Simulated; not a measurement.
# S4GeHgCu2O8Br2Cs2, PBE: a self-consistent calculation at fixed positions

Program: an electronic-structure code (development build), plane waves with its own PAW datasets. The cell is a stack of two films. It was generated, and needn't be a real material.

## Input

Lengths are in Å, energies in eV and positions fractional. Keys for the starting density, mixing and convergence are left out.

```yaml
crystal:
  lattice:
    - [5.810888, 0.024804, 0.003988]
    - [0.024804, 5.576189, -0.089033]
    - [0.009222, -0.205882, 12.620198]
  atoms:
    - { symbol: S, position: [0.753913, 0.073528, 0.33854] }
    - { symbol: S, position: [0.72016, 0.575194, 0.152775] }
    - { symbol: S, position: [0.216745, 0.533138, 0.3362] }
    - { symbol: S, position: [0.252221, 0.032466, 0.154535] }
    - { symbol: Ge, position: [0.492662, 0.802789, 0.05062] }
    - { symbol: Hg, position: [0.986026, 0.311465, 0.050624] }
    - { symbol: Cu, position: [0.988199, 0.799409, 0.243974] }
    - { symbol: Cu, position: [0.48835, 0.307998, 0.250098] }
    - { symbol: O, position: [0.774572, 0.671041, 0.625185] }
    - { symbol: O, position: [0.54986, 0.929225, 0.925812] }
    - { symbol: O, position: [0.327749, 0.666426, 0.629984] }
    - { symbol: O, position: [0.550905, 0.404737, 0.92367] }
    - { symbol: O, position: [0.330661, 0.170774, 0.778455] }
    - { symbol: O, position: [0.554961, 0.888741, 0.475149] }
    - { symbol: O, position: [0.792018, 0.168597, 0.774696] }
    - { symbol: O, position: [0.548271, 0.435508, 0.479025] }
    - { symbol: Br, position: [0.552769, 0.656829, 0.551186] }
    - { symbol: Br, position: [0.55316, 0.17084, 0.853508] }
    - { symbol: Cs, position: [0.058602, 0.162109, 0.550198] }
    - { symbol: Cs, position: [0.044155, 0.664686, 0.850766] }
kpoints:
  mp_grid: { grid: [3, 3, 2], shift: [0.5, 0.5, 0.0] }
magnetization:
  spin_polarized: false
scf:
  occupations: { method: fermi_dirac }
  lower_state_search: "off"
hamiltonian:
  pseudopotentials: { kind: paw }
  xc: pbe
basis:
  ecutwfc: 420
```

## Result

- Free energy: -56393.7282 eV per cell, -2819.6864 eV per atom (its zero depends on the PAW datasets)
- Energy extrapolated to zero smearing: -56393.5778 eV per cell
- Valence electrons: 176
- k-points at the start of the run: 10
- Spin: not polarised

Electrons near each atom are the smooth valence density's integral over a sphere (radii in Å: S 1.32, Ge 1.40, Hg 1.40, Cu 1.40, O 0.95, Br 1.40, Cs 1.40). The spheres may overlap, only waves up to 11 Å⁻¹ are summed, and the values aren't ionic charges.

| Atom | Electrons |
|---|---|
| S 1 | 5.13 |
| S 2 | 5.41 |
| S 3 | 5.16 |
| S 4 | 5.35 |
| Ge 5 | 13.41 |
| Hg 6 | 18.58 |
| Cu 7 | 18.62 |
| Cu 8 | 18.58 |
| O 9 | 5.80 |
| O 10 | 5.90 |
| O 11 | 5.74 |
| O 12 | 5.85 |
| O 13 | 5.76 |
| O 14 | 5.74 |
| O 15 | 5.65 |
| O 16 | 5.90 |
| Br 17 | 10.24 |
| Br 18 | 9.71 |
| Cs 19 | 6.70 |
| Cs 20 | 6.71 |

Long-wave Fourier components of the smooth valence density, as its integral over the cell times exp(-iG·r), in electrons:

| h k l | d, Å | Re | Im |
|---|---|---|---|
| 0 0 1 | 12.615 | 19.7 | -26.4 |
| 0 0 2 | 6.308 | -6.51 | -10.5 |
| 1 0 0 | 5.811 | -16.3 | 8.27 |
| 0 1 0 | 5.574 | -4.24 | -3.64 |
| 1 0 1 | 5.281 | 4.33 | -5.61 |
| 1 0 -1 | 5.274 | 7.15 | 6.38 |
| 0 1 -1 | 5.160 | 1.28 | -13.4 |
| 0 1 1 | 5.039 | 4.76 | -8.05 |
| 1 0 2 | 4.277 | -13.0 | -6.10 |
| 1 0 -2 | 4.270 | -7.45 | 16.5 |
| 0 1 -2 | 4.245 | -17.2 | -1.71 |
| 0 0 3 | 4.205 | -4.60 | 22.4 |
| 0 1 2 | 4.111 | 6.29 | 11.1 |
| 1 1 0 | 4.040 | 1.16 | 5.15 |

This state isn't known to be the ground state.
